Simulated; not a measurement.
# O7Be4Te, PBE: a self-consistent calculation at fixed positions

Program: an electronic-structure code (development build), plane waves with its own PAW datasets. The cell is strained, with displaced atoms. It was generated, and needn't be a real material.

## Input

Lengths are in Å, energies in eV and positions fractional. Keys for the starting density, mixing and convergence are left out.

```yaml
crystal:
  lattice:
    - [0.051812, 3.85659, 3.756767]
    - [3.670682, 0.110469, 3.698109]
    - [3.646544, 3.773794, 0.134607]
  atoms:
    - { symbol: O, position: [0.785988, 0.751397, 0.734279] }
    - { symbol: O, position: [0.758261, 0.248672, 0.277347] }
    - { symbol: O, position: [0.706375, 0.280142, 0.722797] }
    - { symbol: O, position: [0.284766, 0.741445, 0.71649] }
    - { symbol: O, position: [0.263063, 0.726164, 0.240273] }
    - { symbol: O, position: [0.778834, 0.760905, 0.231452] }
    - { symbol: O, position: [0.246689, 0.278626, 0.76716] }
    - { symbol: Be, position: [0.628251, 0.617676, 0.66761] }
    - { symbol: Be, position: [0.156432, 0.639376, 0.576231] }
    - { symbol: Be, position: [0.649079, 0.648278, 0.077548] }
    - { symbol: Be, position: [0.641299, 0.128489, 0.592306] }
    - { symbol: Te, position: [0.981655, 0.026912, 0.006578] }
kpoints:
  mp_grid: { grid: [4, 4, 4], shift: [0.0, 0.0, 0.0] }
magnetization:
  spin_polarized: false
scf:
  occupations: { method: tetrahedron }
  lower_state_search: "off"
hamiltonian:
  pseudopotentials: { kind: paw }
  xc: pbe
basis:
  ecutwfc: 420
```

## Result

- Free energy: -11326.3763 eV per cell, -943.8647 eV per atom (its zero depends on the PAW datasets)
- Valence electrons: 66
- k-points at the start of the run: 36
- Spin: not polarised

Electrons near each atom are the smooth valence density's integral over a sphere (radii in Å: O 0.95, Be 1.31, Te 1.40). The spheres may overlap, only waves up to 11 Å⁻¹ are summed, and the values aren't ionic charges.

| Atom | Electrons |
|---|---|
| O 1 | 6.09 |
| O 2 | 6.11 |
| O 3 | 5.90 |
| O 4 | 5.86 |
| O 5 | 5.98 |
| O 6 | 5.98 |
| O 7 | 5.91 |
| Be 8 | 5.41 |
| Be 9 | 6.13 |
| Be 10 | 4.86 |
| Be 11 | 6.53 |
| Te 12 | 15.70 |

Long-wave Fourier components of the smooth valence density, as the integral over the cell of the density times exp(-iG·r), in electrons:

| h k l | d, Å | Re | Im |
|---|---|---|---|
| 1 1 1 | 4.366 | 6.95 | -7.77 |
| 1 0 0 | 4.283 | 9.67 | 7.63 |
| 0 1 0 | 4.198 | 7.50 | 4.90 |
| 0 0 1 | 4.160 | 8.16 | 6.02 |
| 1 0 1 | 3.756 | 15.6 | -2.57 |
| 1 1 0 | 3.656 | 15.8 | 2.41 |
| 0 1 1 | 3.632 | 14.8 | -3.35 |
| 2 1 1 | 2.691 | 4.53 | -3.07 |
| 1 1 2 | 2.620 | 4.46 | -4.45 |
| 1 2 1 | 2.603 | 4.03 | 1.71 |
| 1 -1 0 | 2.602 | 3.99 | 2.30 |
| 0 1 -1 | 2.554 | 4.07 | 1.00 |
| 1 0 -1 | 2.551 | 4.23 | 1.94 |
| 2 1 2 | 2.294 | 8.19 | 4.41 |

This state isn't known to be the ground state.
